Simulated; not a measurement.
# Si2Pd2La, a composed functional: a self-consistent calculation at fixed positions

Program: an electronic-structure code (development build), plane waves with its own PAW datasets. The cell is a known structure type with other elements put in, then strained and with its atoms displaced. It was generated, and needn't be a real material.

## Input

Lengths are in Å, energies in eV and positions fractional. Keys for the starting density, mixing and convergence are left out.

```yaml
crystal:
  lattice:
    - [-0.119387, 4.486972, 0.008545]
    - [4.303477, -0.119387, 0.023186]
    - [2.065291, 2.173933, -4.981257]
  atoms:
    - { symbol: Si, position: [0.366353, 0.420257, 0.238602] }
    - { symbol: Si, position: [0.562183, 0.61039, 0.724657] }
    - { symbol: Pd, position: [0.739, 0.291823, 0.472074] }
    - { symbol: Pd, position: [0.273886, 0.781414, 0.476483] }
    - { symbol: La, position: [0.975025, 0.056742, 0.948525] }
kpoints:
  mp_grid: { grid: [3, 3, 2], shift: [0, 0, 0] }
magnetization:
  spin_polarized: false
scf:
  occupations: { method: fermi_dirac }
hamiltonian:
  pseudopotentials: { kind: paw }
  xc:
    exchange: pbe
    correlation: pbe
    exx: [{ coeff: 0.19, omega: 0.411 }, { coeff: 0.08 }]
basis:
  ecutwfc: 420
```

## Result

The hybrid ran on the mesh above. Its free energy and density were then corrected to a 5×5×4 mesh, by adding the change that a PBE run showed between the two meshes.

- Free energy: -21478.7895 eV per cell, -4295.7579 eV per atom (its zero depends on the PAW datasets)
- Valence electrons: 55
- k-points at the start of the run: 10
- Spin: not polarised

Electrons near each atom are the smooth valence density's integral over a sphere (radii in Å: Si 1.40, Pd 1.40, La 1.40). The spheres may overlap, only waves up to 11 Å⁻¹ are summed, and the values aren't ionic charges.

| Atom | Electrons |
|---|---|
| Si 1 | 3.46 |
| Si 2 | 3.63 |
| Pd 3 | 17.51 |
| Pd 4 | 17.58 |
| La 5 | 8.14 |

Long-wave Fourier components of the smooth valence density, as the integral over the cell of the density times exp(-iG·r), in electrons:

| h k l | d, Å | Re | Im |
|---|---|---|---|
| 0 0 1 | 4.997 | -23.4 | -2.60 |
| 1 0 0 | 4.096 | -0.36 | 0.34 |
| 1 0 1 | 4.083 | 6.76 | 2.48 |
| 0 1 0 | 3.965 | 1.38 | -1.54 |
| 0 1 1 | 3.933 | 4.33 | -0.27 |
| 1 -1 0 | 3.190 | -17.7 | -1.63 |
| 1 1 1 | 3.021 | -17.5 | 3.56 |
| 1 -1 1 | 2.695 | 21.8 | 9.55 |
| 1 -1 -1 | 2.683 | 24.0 | 1.16 |
| 1 0 -1 | 2.679 | 5.93 | -0.83 |
| 1 0 2 | 2.668 | 0.48 | 2.02 |
| 0 1 -1 | 2.647 | 4.06 | -2.47 |
| 0 1 2 | 2.619 | 3.87 | 1.03 |
| 1 1 0 | 2.598 | 23.0 | -6.00 |

This state isn't known to be the ground state.
